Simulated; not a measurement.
# F6FeSn, r2SCAN +U: a self-consistent calculation at fixed positions

Program: an electronic-structure code (development build), plane waves with its own PAW datasets. The cell is strained, with displaced atoms. It was generated, and needn't be a real material.

## Input

Lengths are in Å, energies in eV and positions fractional. Keys for the starting density, mixing and convergence are left out.

```yaml
crystal:
  lattice:
    - [5.395326, -0.002142, -0.02259]
    - [-2.699518, 4.647961, 0.030766]
    - [-2.718375, 1.570033, 4.811416]
  atoms:
    - { symbol: F, position: [0.408546, 0.977913, 0.247916] }
    - { symbol: F, position: [0.01456, 0.19652, 0.252738] }
    - { symbol: F, position: [0.801558, 0.588357, 0.252518] }
    - { symbol: F, position: [0.575578, 0.00534, 0.742083] }
    - { symbol: F, position: [0.963145, 0.788859, 0.750902] }
    - { symbol: F, position: [0.199382, 0.413159, 0.75516] }
    - { symbol: Fe, position: [0.470114, 0.507154, 0.452295] }
    - { symbol: Sn, position: [0.990174, 0.982151, 0.97251] }
kpoints:
  mp_grid: { grid: [4, 4, 4], shift: [0.5, 0.5, 0.5] }
magnetization:
  spin_polarized: true
scf:
  occupations: { method: fermi_dirac, width: 0.0438 }
hamiltonian:
  pseudopotentials: { kind: paw }
  xc: r2scan
  hubbard:
    projectors: atomic
    sites: [{ species: Fe, l: d, u: 2.07, j: 0.91 }]
basis:
  ecutwfc: 500
```

## Result

- Free energy: -15383.5694 eV per cell, -1922.9462 eV per atom (its zero depends on the PAW datasets)
- Energy extrapolated to zero smearing: -15383.5694 eV per cell
- Valence electrons: 72
- k-points at the start of the run: 32
- Spin: collinear
- Total spin moment of the cell: about 4.0 μB

Electrons near each atom are the smooth valence density's integral over a sphere (radii in Å: F 0.96, Fe 1.40, Sn 1.40). The spheres may overlap, only waves up to 11 Å⁻¹ are summed, and the values aren't ionic charges. The spin moments are the program's own, from other spheres that don't overlap.

| Atom | Electrons | Spin moment, μB |
|---|---|---|
| F 1 | 6.70 | 0.01 |
| F 2 | 6.65 | 0.04 |
| F 3 | 6.70 | 0.02 |
| F 4 | 6.70 | 0.01 |
| F 5 | 6.74 | 0.01 |
| F 6 | 6.70 | 0.01 |
| Fe 7 | 14.37 | 3.64 |
| Sn 8 | 12.45 | 0.00 |

Eigenvalues of the Hubbard occupation matrices (spin up; spin down):

- Fe 7 3d: 1.00 1.00 1.00 1.00 1.00; 0.02 0.03 0.07 0.10 1.00

Long-wave Fourier components of the smooth valence density, as its integral over the cell times exp(-iG·r), in electrons:

| h k l | d, Å | Re | Im |
|---|---|---|---|
| 0 0 1 | 4.793 | -2.54 | -2.17 |
| 1 -1 -1 | 4.454 | 3.46 | -1.62 |
| 1 0 0 | 4.433 | 2.84 | -1.52 |
| 0 1 0 | 4.411 | 2.50 | 2.55 |
| 1 0 -1 | 3.919 | 18.4 | -2.37 |
| 0 1 1 | 3.918 | 16.6 | 5.31 |
| 1 -1 0 | 3.895 | 18.6 | 2.61 |
| 1 -1 -2 | 2.864 | 19.9 | -7.87 |
| 1 0 1 | 2.843 | 20.2 | 6.13 |
| 0 1 -1 | 2.832 | 21.2 | -3.70 |
| 2 -1 -1 | 2.698 | 1.82 | -0.88 |
| 1 -2 -1 | 2.687 | 6.93 | -3.14 |
| 1 1 0 | 2.686 | 2.78 | 2.14 |
| 0 1 2 | 2.455 | -6.41 | -3.90 |

This state isn't known to be the ground state.
